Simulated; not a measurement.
# C2B4Cs4, a composed functional: a self-consistent calculation at fixed positions

Program: an electronic-structure code (development build), plane waves with its own PAW datasets. The cell is a known structure type with other elements put in, at an estimated volume. It was generated, and needn't be a real material.

## Input

Lengths are in Å, energies in eV and positions fractional. Keys for the starting density, mixing and convergence are left out.

```yaml
crystal:
  lattice:
    - [5.65155, 0.0, 0.0]
    - [0.0, 5.65155, 0.0]
    - [0.0, 0.0, 9.702358]
  atoms:
    - { symbol: C, position: [0.0, 0.5, 0.2184] }
    - { symbol: C, position: [0.5, 0.0, 0.7816] }
    - { symbol: B, position: [0.2424, 0.5, 0.0501] }
    - { symbol: B, position: [0.5, 0.7576, 0.9499] }
    - { symbol: B, position: [0.7576, 0.5, 0.0501] }
    - { symbol: B, position: [0.5, 0.2424, 0.9499] }
    - { symbol: Cs, position: [0.0, 0.0, 0.5] }
    - { symbol: Cs, position: [0.5, 0.5, 0.5] }
    - { symbol: Cs, position: [0.5, 0.0, 0.2113] }
    - { symbol: Cs, position: [0.0, 0.5, 0.7887] }
kpoints:
  mp_grid: { grid: [2, 2, 1], shift: [0, 0, 0] }
magnetization:
  spin_polarized: false
scf:
  occupations: { method: fermi_dirac, width: 0.0594 }
hamiltonian:
  pseudopotentials: { kind: paw }
  xc:
    exchange: pbe
    correlation: pbe
    exx: { coeff: 0.24, omega: 0.111 }
basis:
  ecutwfc: 420
```

## Result

The hybrid ran on the mesh above. Its free energy and density were then corrected to a 3×3×2 mesh, by adding the change that a PBE run showed between the two meshes.

- Free energy: -23808.3896 eV per cell, -2380.8390 eV per atom (its zero depends on the PAW datasets)
- Valence electrons: 56
- k-points at the start of the run: 3
- Spin: not polarised

Electrons near each atom are the smooth valence density's integral over a sphere (radii in Å: C 1.06, B 1.15, Cs 1.40). The spheres may overlap, only waves up to 11 Å⁻¹ are summed, and the values aren't ionic charges.

| Atom | Electrons |
|---|---|
| C 1 | 3.13 |
| C 2 | 3.13 |
| B 3 | 2.15 |
| B 4 | 2.15 |
| B 5 | 2.15 |
| B 6 | 2.15 |
| Cs 7 | 6.69 |
| Cs 8 | 6.69 |
| Cs 9 | 6.71 |
| Cs 10 | 6.71 |

Long-wave Fourier components of the smooth valence density, as its integral over the cell times exp(-iG·r), in electrons:

| h k l | d, Å | Re | Im |
|---|---|---|---|
| 0 0 1 | 9.702 | 0.47 | 0.00 |
| 0 1 0 | 5.652 | -4.43 | 0.00 |
| 1 0 0 | 5.652 | -4.43 | 0.00 |
| 0 1 1 | 4.883 | -3.91 | -2.86 |
| 0 1 -1 | 4.883 | -3.91 | 2.86 |
| 1 0 1 | 4.883 | -3.91 | 2.86 |
| 1 0 -1 | 4.883 | -3.91 | -2.86 |
| 0 0 2 | 4.851 | 1.79 | 0.00 |
| 1 1 0 | 3.996 | -6.46 | 0.00 |
| 1 -1 0 | 3.996 | -6.46 | 0.00 |
| 1 1 1 | 3.695 | -11.6 | 0.00 |
| 1 1 -1 | 3.695 | -11.6 | 0.00 |
| 1 -1 1 | 3.695 | -11.6 | 0.00 |
| 1 -1 -1 | 3.695 | -11.6 | 0.00 |

This state isn't known to be the ground state.
